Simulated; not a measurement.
# Sn2N4S4C4, RPBE: a self-consistent calculation at fixed positions

Program: an electronic-structure code (development build), plane waves with its own PAW datasets. The cell is strained, with displaced atoms. It was generated, and needn't be a real material.

## Input

Lengths are in Å, energies in eV and positions fractional. Keys for the starting density, mixing and convergence are left out.

```yaml
crystal:
  lattice:
    - [5.84273, 0.075984, 0.018768]
    - [-0.22906, 5.076416, -0.003529]
    - [1.997746, 1.401858, 10.12373]
  atoms:
    - { symbol: Sn, position: [0.19947, 0.165835, 0.257491] }
    - { symbol: Sn, position: [0.817392, 0.82936, 0.738428] }
    - { symbol: "N", position: [0.785196, 0.071271, 0.90893] }
    - { symbol: "N", position: [0.223458, 0.920596, 0.096096] }
    - { symbol: "N", position: [0.416137, 0.852122, 0.353194] }
    - { symbol: "N", position: [0.578373, 0.127588, 0.65105] }
    - { symbol: S, position: [0.863457, 0.72595, 0.408549] }
    - { symbol: S, position: [0.158853, 0.271143, 0.596424] }
    - { symbol: C, position: [0.597691, 0.808069, 0.370243] }
    - { symbol: C, position: [0.396241, 0.190225, 0.630236] }
    - { symbol: C, position: [0.761506, 0.193255, 0.99617] }
    - { symbol: C, position: [0.259789, 0.792823, 0.997433] }
    - { symbol: S, position: [0.724356, 0.378365, 0.122383] }
    - { symbol: S, position: [0.285008, 0.63369, 0.875286] }
kpoints:
  mp_grid: { grid: [3, 4, 2], shift: [0.5, 0.5, 0.0] }
magnetization:
  spin_polarized: false
scf:
  occupations: { method: fermi_dirac }
  lower_state_search: "off"
hamiltonian:
  pseudopotentials: { kind: paw }
  xc: rpbe
basis:
  ecutwfc: 420
```

## Result

- Free energy: -18236.6676 eV per cell, -1302.6191 eV per atom (its zero depends on the PAW datasets)
- Energy extrapolated to zero smearing: -18236.6676 eV per cell
- Valence electrons: 88
- k-points at the start of the run: 12
- Spin: not polarised

Electrons near each atom are the smooth valence density's integral over a sphere (radii in Å: Sn 1.40, N 1.02, S 1.32, C 1.06). The spheres may overlap, only waves up to 11 Å⁻¹ are summed, and the values aren't ionic charges.

| Atom | Electrons |
|---|---|
| Sn 1 | 11.99 |
| Sn 2 | 11.96 |
| N 3 | 5.41 |
| N 4 | 5.15 |
| N 5 | 5.43 |
| N 6 | 5.35 |
| S 7 | 5.48 |
| S 8 | 5.82 |
| C 9 | 4.86 |
| C 10 | 4.99 |
| C 11 | 4.83 |
| C 12 | 4.58 |
| S 13 | 5.52 |
| S 14 | 5.74 |

Long-wave Fourier components of the smooth valence density, as its integral over the cell times exp(-iG·r), in electrons:

| h k l | d, Å | Re | Im |
|---|---|---|---|
| 0 0 1 | 10.118 | 1.86 | 0.25 |
| 1 0 0 | 5.719 | 0.82 | -1.05 |
| 1 0 1 | 5.476 | -12.8 | 1.00 |
| 0 0 2 | 5.059 | -11.5 | -0.50 |
| 0 1 0 | 5.033 | 21.0 | 1.00 |
| 0 1 1 | 4.769 | -7.08 | 0.05 |
| 1 0 -1 | 4.596 | 18.8 | -0.36 |
| 0 1 -1 | 4.283 | 5.84 | -0.52 |
| 1 0 2 | 4.239 | -5.39 | 0.81 |
| 1 -1 0 | 3.893 | 6.63 | -0.75 |
| 0 1 2 | 3.834 | -24.2 | -0.16 |
| 1 1 1 | 3.737 | -3.84 | -0.68 |
| 1 -1 1 | 3.675 | -18.8 | 1.25 |
| 1 1 0 | 3.674 | -8.35 | 0.10 |

This state isn't known to be the ground state.
